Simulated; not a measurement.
# CeN, PBE: a self-consistent calculation at fixed positions

Program: an electronic-structure code (development build), plane waves with its own PAW datasets. The cell matches entry 9008612 of the Crystallography Open Database, at 1.030 times its volume per atom.

## Input

Lengths are in Å, energies in eV and positions fractional. Keys for the starting density, mixing and convergence are left out.

```yaml
crystal:
  lattice:
    - [0.0, 2.530018, 2.530018]
    - [2.530018, 0.0, 2.530018]
    - [2.530018, 2.530018, 0.0]
  atoms:
    - { symbol: Ce, position: [0.0, 0.0, 0.0] }
    - { symbol: "N", position: [0.5, 0.5, 0.5] }
kpoints:
  mp_grid: { grid: [6, 6, 6], shift: [0.0, 0.0, 0.0] }
magnetization:
  spin_polarized: false
scf:
  occupations: { method: fermi_dirac }
  lower_state_search: "off"
hamiltonian:
  pseudopotentials: { kind: paw }
  xc: pbe
basis:
  ecutwfc: 420
```

## Result

- Free energy: -6962.5834 eV per cell, -3481.2917 eV per atom (its zero depends on the PAW datasets)
- Energy extrapolated to zero smearing: -6962.5380 eV per cell
- Valence electrons: 17
- k-points at the start of the run: 16
- Spin: not polarised

Electrons near each atom are the smooth valence density's integral over a sphere (radii in Å: Ce 1.40, N 1.02). The spheres may overlap, only waves up to 11 Å⁻¹ are summed, and the values aren't ionic charges.

| Atom | Electrons |
|---|---|
| Ce 1 | 9.44 |
| N 2 | 4.79 |

Long-wave Fourier components of the smooth valence density, as its integral over the cell times exp(-iG·r), in electrons:

| h k l | d, Å | Re | Im |
|---|---|---|---|
| 0 0 1 | 2.921 | 0.96 | 0.00 |
| 0 1 0 | 2.921 | 0.96 | 0.00 |
| 1 0 0 | 2.921 | 0.96 | 0.00 |
| 1 1 1 | 2.921 | 0.96 | 0.00 |
| 0 1 1 | 2.530 | 6.16 | 0.00 |
| 1 0 1 | 2.530 | 6.16 | 0.00 |
| 1 1 0 | 2.530 | 6.16 | 0.00 |
| 0 1 -1 | 1.789 | 2.33 | 0.00 |
| 1 0 -1 | 1.789 | 2.33 | 0.00 |
| 1 1 2 | 1.789 | 2.33 | 0.00 |
| 1 2 1 | 1.789 | 2.33 | 0.00 |
| 1 -1 0 | 1.789 | 2.33 | 0.00 |
| 2 1 1 | 1.789 | 2.33 | 0.00 |
| 0 1 2 | 1.526 | -1.15 | 0.00 |

This state isn't known to be the ground state.
